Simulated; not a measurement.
# NaBiH3, PBE: a self-consistent calculation at fixed positions

Program: an electronic-structure code (development build), plane waves with its own PAW datasets. The cell is a known structure type with other elements put in, then strained and with its atoms displaced. It was generated, and needn't be a real material.

## Input

Lengths are in Å, energies in eV and positions fractional. Keys for the starting density, mixing and convergence are left out.

```yaml
crystal:
  lattice:
    - [3.668018, -0.040966, -0.06807]
    - [-0.040966, 3.732341, 0.01409]
    - [-0.06807, 0.01409, 3.717438]
  atoms:
    - { symbol: Na, position: [0.528065, 0.514911, 0.519673] }
    - { symbol: Bi, position: [0.981751, 0.998702, 0.962473] }
    - { symbol: H, position: [0.000485, 0.002839, 0.490501] }
    - { symbol: H, position: [0.491148, 0.978497, 0.936205] }
    - { symbol: H, position: [0.038675, 0.522664, 0.019669] }
kpoints:
  mp_grid: { grid: [5, 5, 5], shift: [0.5, 0.0, 0.5] }
magnetization:
  spin_polarized: false
scf:
  occupations: { method: fermi_dirac }
  lower_state_search: "off"
hamiltonian:
  pseudopotentials: { kind: paw }
  xc: pbe
basis:
  ecutwfc: 420
```

## Result

- Free energy: -13925.6655 eV per cell, -2785.1331 eV per atom (its zero depends on the PAW datasets)
- Energy extrapolated to zero smearing: -13925.6412 eV per cell
- Valence electrons: 27
- k-points at the start of the run: 63
- Spin: not polarised

Electrons near each atom are the smooth valence density's integral over a sphere (radii in Å: Na 1.40, Bi 1.40, H 0.66). The spheres may overlap, only waves up to 11 Å⁻¹ are summed, and the values aren't ionic charges.

| Atom | Electrons |
|---|---|
| Na 1 | 8.43 |
| Bi 2 | 13.43 |
| H 3 | 0.73 |
| H 4 | 0.74 |
| H 5 | 0.72 |

Long-wave Fourier components of the smooth valence density, as its integral over the cell times exp(-iG·r), in electrons:

| h k l | d, Å | Re | Im |
|---|---|---|---|
| 0 1 0 | 3.732 | 3.29 | 0.94 |
| 0 0 1 | 3.716 | 3.01 | 3.29 |
| 1 0 0 | 3.666 | 3.24 | 2.10 |
| 1 0 -1 | 2.659 | 12.5 | -0.97 |
| 1 -1 0 | 2.644 | 12.4 | 0.35 |
| 0 1 1 | 2.642 | 12.0 | 0.76 |
| 0 1 -1 | 2.624 | 12.2 | -1.46 |
| 1 1 0 | 2.587 | 12.0 | -0.74 |
| 1 0 1 | 2.563 | 11.5 | -0.13 |
| 1 -1 -1 | 2.187 | -2.04 | -0.62 |
| 1 1 -1 | 2.144 | -2.09 | 0.53 |
| 1 -1 1 | 2.123 | -2.30 | 2.68 |
| 1 1 1 | 2.102 | -1.93 | 3.72 |
| 0 2 0 | 1.866 | 9.91 | -0.90 |

This state isn't known to be the ground state.
